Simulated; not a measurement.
# Na6Al2P4, PBE: a self-consistent calculation at fixed positions

Program: an electronic-structure code (development build), plane waves with its own PAW datasets. The cell is a slab in vacuum. It was generated, and needn't be a real material.

## Input

Lengths are in Å, energies in eV and positions fractional. Keys for the starting density, mixing and convergence are left out.

```yaml
crystal:
  lattice:
    - [6.593503, 0.0, 0.0]
    - [3.915871, 11.386703, 0.0]
    - [0.0, 0.0, 13.322619]
  atoms:
    - { symbol: Na, position: [0.648181, 0.802714, 0.102643] }
    - { symbol: Na, position: [0.491368, 0.04794, 0.004542] }
    - { symbol: Al, position: [0.064518, 0.801862, 0.093786] }
    - { symbol: Al, position: [0.192857, 0.589867, 0.221987] }
    - { symbol: P, position: [0.189178, 0.013227, 0.113276] }
    - { symbol: P, position: [0.121698, 0.406308, 0.207272] }
    - { symbol: P, position: [0.421568, 0.635785, 0.081189] }
    - { symbol: P, position: [0.687587, 0.242204, 0.001827] }
    - { symbol: Na, position: [0.254705, 0.138695, 0.258657] }
    - { symbol: Na, position: [0.050182, 0.293165, 0.088715] }
    - { symbol: Na, position: [0.781314, 0.062391, 0.183214] }
    - { symbol: Na, position: [0.504056, 0.357302, 0.150395] }
kpoints:
  mp_grid: { grid: [3, 2, 1], shift: [0.5, 0.0, 0.0] }
magnetization:
  spin_polarized: false
scf:
  occupations: { method: fermi_dirac }
  lower_state_search: "off"
hamiltonian:
  pseudopotentials: { kind: paw }
  xc: pbe
basis:
  ecutwfc: 420
```

## Result

- Free energy: -13010.7840 eV per cell, -1084.2320 eV per atom (its zero depends on the PAW datasets)
- Energy extrapolated to zero smearing: -13010.6518 eV per cell
- Valence electrons: 80
- k-points at the start of the run: 4
- Spin: not polarised

Electrons near each atom are the smooth valence density's integral over a sphere (radii in Å: Na 1.40, Al 1.40, P 1.39). The spheres may overlap, only waves up to 11 Å⁻¹ are summed, and the values aren't ionic charges.

| Atom | Electrons |
|---|---|
| Na 1 | 8.28 |
| Na 2 | 8.29 |
| Al 3 | 1.76 |
| Al 4 | 1.81 |
| P 5 | 4.20 |
| P 6 | 4.36 |
| P 7 | 4.17 |
| P 8 | 4.04 |
| Na 9 | 8.29 |
| Na 10 | 8.48 |
| Na 11 | 8.26 |
| Na 12 | 8.47 |

Long-wave Fourier components of the smooth valence density, as the integral over the cell of the density times exp(-iG·r), in electrons:

| h k l | d, Å | Re | Im |
|---|---|---|---|
| 0 0 1 | 13.323 | 48.3 | -48.4 |
| 0 1 0 | 11.387 | 13.2 | -19.8 |
| 0 1 1 | 8.656 | -4.18 | -13.6 |
| 0 1 -1 | 8.656 | 21.4 | -3.19 |
| 0 0 2 | 6.661 | 0.10 | -41.8 |
| 1 1 0 | 6.418 | -10.1 | 1.20 |
| 1 0 0 | 6.235 | -9.91 | -3.92 |
| 1 1 1 | 5.782 | -3.37 | 5.70 |
| 1 1 -1 | 5.782 | -5.65 | -5.20 |
| 0 1 2 | 5.750 | -1.51 | 4.03 |
| 0 1 -2 | 5.750 | 7.31 | 7.14 |
| 0 2 0 | 5.693 | -3.71 | -2.80 |
| 1 0 1 | 5.647 | -16.6 | 4.68 |
| 1 0 -1 | 5.647 | -4.22 | 3.21 |

This state isn't known to be the ground state.
